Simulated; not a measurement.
# N3Ba6H3, PBE: a self-consistent calculation at fixed positions

Program: an electronic-structure code (development build), plane waves with its own PAW datasets. The cell is a slab in vacuum. It was generated, and needn't be a real material.

## Input

Lengths are in Å, energies in eV and positions fractional. Keys for the starting density, mixing and convergence are left out.

```yaml
crystal:
  lattice:
    - [3.895395, 0.0, 0.0]
    - [-1.895809, 3.404794, 0.0]
    - [0.0, 0.0, 28.311559]
  atoms:
    - { symbol: "N", position: [0.376311, 0.605567, 0.08951] }
    - { symbol: "N", position: [0.031833, 0.806037, 0.32101] }
    - { symbol: "N", position: [0.672724, 0.039258, 0.558477] }
    - { symbol: Ba, position: [0.047763, 0.910117, 0.141229] }
    - { symbol: Ba, position: [0.651935, 0.077858, 0.372802] }
    - { symbol: Ba, position: [0.338998, 0.357929, 0.610987] }
    - { symbol: Ba, position: [0.701269, 0.282373, 0.03192] }
    - { symbol: Ba, position: [0.359093, 0.482638, 0.271835] }
    - { symbol: Ba, position: [0.013499, 0.705254, 0.507855] }
    - { symbol: H, position: [0.686279, 0.198212, 0.201558] }
    - { symbol: H, position: [0.366616, 0.419863, 0.438252] }
    - { symbol: H, position: [0.993529, 0.631572, 0.675584] }
kpoints:
  mp_grid: { grid: [5, 5, 1], shift: [0.5, 0.5, 0.0] }
magnetization:
  spin_polarized: false
scf:
  occupations: { method: fermi_dirac, width: 0.0536 }
  lower_state_search: "off"
hamiltonian:
  pseudopotentials: { kind: paw }
  xc: pbe
basis:
  ecutwfc: 420
```

## Result

- Free energy: -36900.8377 eV per cell, -3075.0698 eV per atom (its zero depends on the PAW datasets)
- Energy extrapolated to zero smearing: -36900.8153 eV per cell
- Valence electrons: 78
- k-points at the start of the run: 13
- Spin: not polarised

Electrons near each atom are the smooth valence density's integral over a sphere (radii in Å: N 1.02, Ba 1.40, H 0.66). The spheres may overlap, only waves up to 11 Å⁻¹ are summed, and the values aren't ionic charges.

| Atom | Electrons |
|---|---|
| N 1 | 4.66 |
| N 2 | 4.74 |
| N 3 | 4.70 |
| Ba 4 | 7.46 |
| Ba 5 | 7.48 |
| Ba 6 | 7.44 |
| Ba 7 | 7.43 |
| Ba 8 | 7.49 |
| Ba 9 | 7.47 |
| H 10 | 0.63 |
| H 11 | 0.62 |
| H 12 | 0.56 |

Long-wave Fourier components of the smooth valence density, as its integral over the cell times exp(-iG·r), in electrons:

| h k l | d, Å | Re | Im |
|---|---|---|---|
| 0 0 1 | 28.312 | -13.4 | -25.4 |
| 0 0 2 | 14.156 | 10.3 | -15.8 |
| 0 0 3 | 9.437 | 6.87 | 2.01 |
| 0 0 4 | 7.078 | -6.15 | -22.1 |
| 0 0 5 | 5.662 | -4.79 | 4.42 |
| 0 0 6 | 4.719 | 2.20 | -0.04 |
| 0 0 7 | 4.045 | 1.18 | -0.80 |
| 0 0 8 | 3.539 | 6.21 | -5.21 |
| 0 1 0 | 3.405 | -0.56 | 0.95 |
| 1 0 0 | 3.403 | -1.24 | -0.88 |
| 0 1 1 | 3.380 | 1.30 | -3.07 |
| 0 1 -1 | 3.380 | -7.49 | 0.13 |
| 1 0 1 | 3.379 | -2.93 | -1.17 |
| 1 0 -1 | 3.379 | 0.16 | 0.93 |

This state isn't known to be the ground state.
